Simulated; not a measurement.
# Mg2Pb2Li4, PBE: a self-consistent calculation at fixed positions

Program: an electronic-structure code (development build), plane waves with its own PAW datasets. The cell is a slab in vacuum. It was generated, and needn't be a real material.

## Input

Lengths are in Å, energies in eV and positions fractional. Keys for the starting density, mixing and convergence are left out.

```yaml
crystal:
  lattice:
    - [6.648305, 0.0, 0.0]
    - [0.007758, 4.741336, 0.0]
    - [0.0, 0.0, 16.431405]
  atoms:
    - { symbol: Mg, position: [0.255896, 0.242106, 0.070588] }
    - { symbol: Mg, position: [0.755201, 0.738152, 0.2121] }
    - { symbol: Pb, position: [0.745492, 0.248037, 0.068432] }
    - { symbol: Pb, position: [0.251102, 0.731571, 0.211691] }
    - { symbol: Li, position: [0.500088, 0.738567, 0.067984] }
    - { symbol: Li, position: [0.002903, 0.24844, 0.20879] }
    - { symbol: Li, position: [0.999254, 0.751418, 0.072438] }
    - { symbol: Li, position: [0.498368, 0.247584, 0.211477] }
kpoints:
  mp_grid: { grid: [3, 4, 1], shift: [0.5, 0.5, 0.0] }
magnetization:
  spin_polarized: false
scf:
  occupations: { method: fermi_dirac }
  lower_state_search: "off"
hamiltonian:
  pseudopotentials: { kind: paw }
  xc: pbe
basis:
  ecutwfc: 420
```

## Result

- Free energy: -28478.9040 eV per cell, -3559.8630 eV per atom (its zero depends on the PAW datasets)
- Energy extrapolated to zero smearing: -28478.8344 eV per cell
- Valence electrons: 60
- k-points at the start of the run: 6
- Spin: not polarised

Electrons near each atom are the smooth valence density's integral over a sphere (radii in Å: Mg 1.40, Pb 1.40, Li 1.40). The spheres may overlap, only waves up to 11 Å⁻¹ are summed, and the values aren't ionic charges.

| Atom | Electrons |
|---|---|
| Mg 1 | 8.81 |
| Mg 2 | 8.80 |
| Pb 3 | 12.09 |
| Pb 4 | 12.10 |
| Li 5 | 2.67 |
| Li 6 | 2.68 |
| Li 7 | 2.67 |
| Li 8 | 2.67 |

Long-wave Fourier components of the smooth valence density, as the integral over the cell of the density times exp(-iG·r), in electrons:

| h k l | d, Å | Re | Im |
|---|---|---|---|
| 0 0 1 | 16.431 | 33.6 | -40.9 |
| 0 0 2 | 8.216 | -6.71 | -34.0 |
| 1 0 0 | 6.648 | -0.46 | -0.06 |
| 1 0 1 | 6.163 | -2.44 | 2.13 |
| 1 0 -1 | 6.163 | 1.35 | 2.09 |
| 0 0 3 | 5.477 | -10.4 | -5.58 |
| 1 0 2 | 5.168 | -0.09 | 4.51 |
| 1 0 -2 | 5.168 | -1.22 | 4.04 |
| 0 1 0 | 4.741 | -1.40 | -0.09 |
| 0 1 1 | 4.556 | 7.69 | -8.04 |
| 0 1 -1 | 4.556 | -7.81 | -11.1 |
| 1 0 3 | 4.227 | 2.68 | 2.81 |
| 1 0 -3 | 4.227 | -3.76 | 1.61 |
| 0 0 4 | 4.108 | 8.30 | -3.41 |

This state isn't known to be the ground state.
